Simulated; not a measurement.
# Mn8Dy4Si8, a composed functional: a self-consistent calculation at fixed positions

Program: an electronic-structure code (development build), plane waves with its own PAW datasets. The cell is a slab in vacuum. It was generated, and needn't be a real material.

## Input

Lengths are in Å, energies in eV and positions fractional. Keys for the starting density, mixing and convergence are left out.

```yaml
crystal:
  lattice:
    - [3.831348, 0.0, 0.0]
    - [-1.904922, 5.640351, 0.0]
    - [0.0, 0.0, 30.57315531]
  atoms:
    - { symbol: Mn, position: [0.827064, 0.646384, 0.34086064] }
    - { symbol: Mn, position: [0.935739, 0.911242, 0.4613585] }
    - { symbol: Mn, position: [0.086889, 0.157883, 0.57570857] }
    - { symbol: Mn, position: [0.140073, 0.407546, 0.69554149] }
    - { symbol: Mn, position: [0.301401, 0.566948, 0.27802168] }
    - { symbol: Mn, position: [0.38405, 0.776302, 0.39540409] }
    - { symbol: Mn, position: [0.491748, 0.013631, 0.51662478] }
    - { symbol: Mn, position: [0.635677, 0.294777, 0.63591001] }
    - { symbol: Dy, position: [0.014237, 0.229306, 0.36037119] }
    - { symbol: Dy, position: [0.302097, 0.483063, 0.48506875] }
    - { symbol: Dy, position: [0.384784, 0.732346, 0.61120234] }
    - { symbol: Dy, position: [0.504913, 0.959915, 0.72197832] }
    - { symbol: Si, position: [0.712899, 0.302204, 0.29641162] }
    - { symbol: Si, position: [0.767973, 0.586963, 0.40969228] }
    - { symbol: Si, position: [0.931073, 0.831298, 0.5371476] }
    - { symbol: Si, position: [0.03394, 0.05834, 0.64637327] }
    - { symbol: Si, position: [0.436279, 0.873161, 0.32665927] }
    - { symbol: Si, position: [0.596476, 0.124166, 0.4456855] }
    - { symbol: Si, position: [0.704599, 0.375457, 0.56567203] }
    - { symbol: Si, position: [0.831859, 0.643539, 0.68271084] }
kpoints:
  mp_grid: { grid: [5, 3, 1], shift: [0.0, 0.5, 0.0] }
magnetization:
  spin_polarized: false
scf:
  occupations: { method: fermi_dirac }
  lower_state_search: "off"
hamiltonian:
  pseudopotentials: { kind: paw }
  xc: { exchange: { slater: 0.87, rpw86: 0.13 }, correlation: lda }
efield:
  axis: 3
  dipole_correction: true
  amplitude: 0.279
basis:
  ecutwfc: 420
```

## Result

- Free energy: -77502.0830 eV per cell, -3875.1042 eV per atom (its zero depends on the PAW datasets)
- Energy extrapolated to zero smearing: -77500.1960 eV per cell
- Valence electrons: 232
- k-points at the start of the run: 8
- Spin: not polarised

Electrons near each atom are the smooth valence density's integral over a sphere (radii in Å: Mn 1.40, Dy 1.40, Si 1.40). The spheres may overlap, only waves up to 11 Å⁻¹ are summed, and the values aren't ionic charges.

| Atom | Electrons |
|---|---|
| Mn 1 | 15.09 |
| Mn 2 | 14.96 |
| Mn 3 | 15.14 |
| Mn 4 | 14.63 |
| Mn 5 | 14.41 |
| Mn 6 | 15.12 |
| Mn 7 | 15.04 |
| Mn 8 | 14.98 |
| Dy 9 | 18.13 |
| Dy 10 | 17.94 |
| Dy 11 | 18.01 |
| Dy 12 | 17.94 |
| Si 13 | 3.57 |
| Si 14 | 4.05 |
| Si 15 | 4.00 |
| Si 16 | 3.86 |
| Si 17 | 3.91 |
| Si 18 | 3.81 |
| Si 19 | 3.83 |
| Si 20 | 3.74 |

Long-wave Fourier components of the smooth valence density, as the integral over the cell of the density times exp(-iG·r), in electrons:

| h k l | d, Å | Re | Im |
|---|---|---|---|
| 0 0 1 | 30.573 | -153 | 7.39 |
| 0 0 2 | 15.287 | 8.71 | -2.51 |
| 0 0 3 | 10.191 | 50.5 | -5.63 |
| 0 0 4 | 7.643 | -11.6 | 1.83 |
| 0 0 5 | 6.115 | -26.1 | 8.24 |
| 0 1 0 | 5.640 | -0.25 | 6.77 |
| 0 1 1 | 5.547 | 9.25 | 17.0 |
| 0 1 -1 | 5.547 | -22.7 | -24.2 |
| 0 1 2 | 5.292 | 0.40 | -7.10 |
| 0 1 -2 | 5.292 | 38.6 | 7.21 |
| 0 0 6 | 5.096 | 16.1 | -4.09 |
| 0 1 3 | 4.935 | -11.0 | -16.9 |
| 0 1 -3 | 4.935 | -32.9 | 12.2 |
| 0 1 4 | 4.538 | 3.08 | 7.54 |

This state isn't known to be the ground state. Spin polarisation was switched off, and a magnetic state may lie much lower.
